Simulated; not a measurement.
# Pd3S8P2, r2SCAN: a self-consistent calculation at fixed positions

Program: an electronic-structure code (development build), plane waves with its own PAW datasets. The cell is strained, with displaced atoms. It was generated, and needn't be a real material.

## Input

Lengths are in Å, energies in eV and positions fractional. Keys for the starting density, mixing and convergence are left out.

```yaml
crystal:
  lattice:
    - [6.815799, 0.006417, -0.021456]
    - [-3.402342, 5.876785, 0.018498]
    - [-0.022721, 0.009501, 7.190241]
  atoms:
    - { symbol: Pd, position: [0.505731, 0.029519, 0.028151] }
    - { symbol: Pd, position: [0.009771, 0.574043, 0.005518] }
    - { symbol: Pd, position: [0.488059, 0.498549, 0.963952] }
    - { symbol: S, position: [0.209329, 0.845479, 0.153758] }
    - { symbol: S, position: [0.150713, 0.36781, 0.12655] }
    - { symbol: S, position: [0.591325, 0.789414, 0.179224] }
    - { symbol: S, position: [0.879693, 0.167807, 0.818557] }
    - { symbol: S, position: [0.31915, 0.152474, 0.817139] }
    - { symbol: S, position: [0.809334, 0.658315, 0.87041] }
    - { symbol: P, position: [0.335621, 0.665572, 0.31567] }
    - { symbol: P, position: [0.652973, 0.298679, 0.704555] }
    - { symbol: S, position: [0.371477, 0.685967, 0.53794] }
    - { symbol: S, position: [0.674773, 0.359906, 0.423447] }
kpoints:
  mp_grid: { grid: [3, 3, 3], shift: [0.0, 0.0, 0.0] }
magnetization:
  spin_polarized: false
scf:
  occupations: { method: tetrahedron }
  lower_state_search: "off"
hamiltonian:
  pseudopotentials: { kind: paw }
  xc: r2scan
total_charge: 2
basis:
  ecutwfc: 500
```

## Result

- Free energy: -29728.1261 eV per cell, -2286.7789 eV per atom (its zero depends on the PAW datasets)
- Valence electrons: 110
- k-points at the start of the run: 14
- Spin: not polarised

Electrons near each atom are the smooth valence density's integral over a sphere (radii in Å: Pd 1.40, S 1.32, P 1.39). The spheres may overlap, only waves up to 11 Å⁻¹ are summed, and the values aren't ionic charges.

| Atom | Electrons |
|---|---|
| Pd 1 | 17.73 |
| Pd 2 | 18.17 |
| Pd 3 | 17.83 |
| S 4 | 6.32 |
| S 5 | 5.48 |
| S 6 | 5.90 |
| S 7 | 5.07 |
| S 8 | 5.41 |
| S 9 | 6.06 |
| P 10 | 6.71 |
| P 11 | 4.82 |
| S 12 | 5.88 |
| S 13 | 5.15 |

Long-wave Fourier components of the smooth valence density, as its integral over the cell times exp(-iG·r), in electrons:

| h k l | d, Å | Re | Im |
|---|---|---|---|
| 0 0 1 | 7.190 | 52.5 | -0.33 |
| 1 0 0 | 5.902 | -22.1 | -3.49 |
| 1 -1 0 | 5.892 | -18.8 | -4.88 |
| 0 1 0 | 5.880 | -19.2 | 5.46 |
| 1 -1 -1 | 4.573 | -14.9 | -16.4 |
| 1 0 -1 | 4.571 | 1.38 | -4.40 |
| 0 1 1 | 4.558 | 2.23 | 1.19 |
| 1 0 1 | 4.553 | -13.9 | -1.27 |
| 0 1 -1 | 4.546 | -18.9 | 6.19 |
| 1 -1 1 | 4.542 | -0.50 | 2.31 |
| 0 0 2 | 3.595 | 30.9 | 1.34 |
| 2 -1 0 | 3.408 | -6.74 | -2.69 |
| 1 1 0 | 3.401 | -6.13 | 4.18 |
| 1 -2 0 | 3.395 | -11.9 | 3.98 |

This state isn't known to be the ground state.
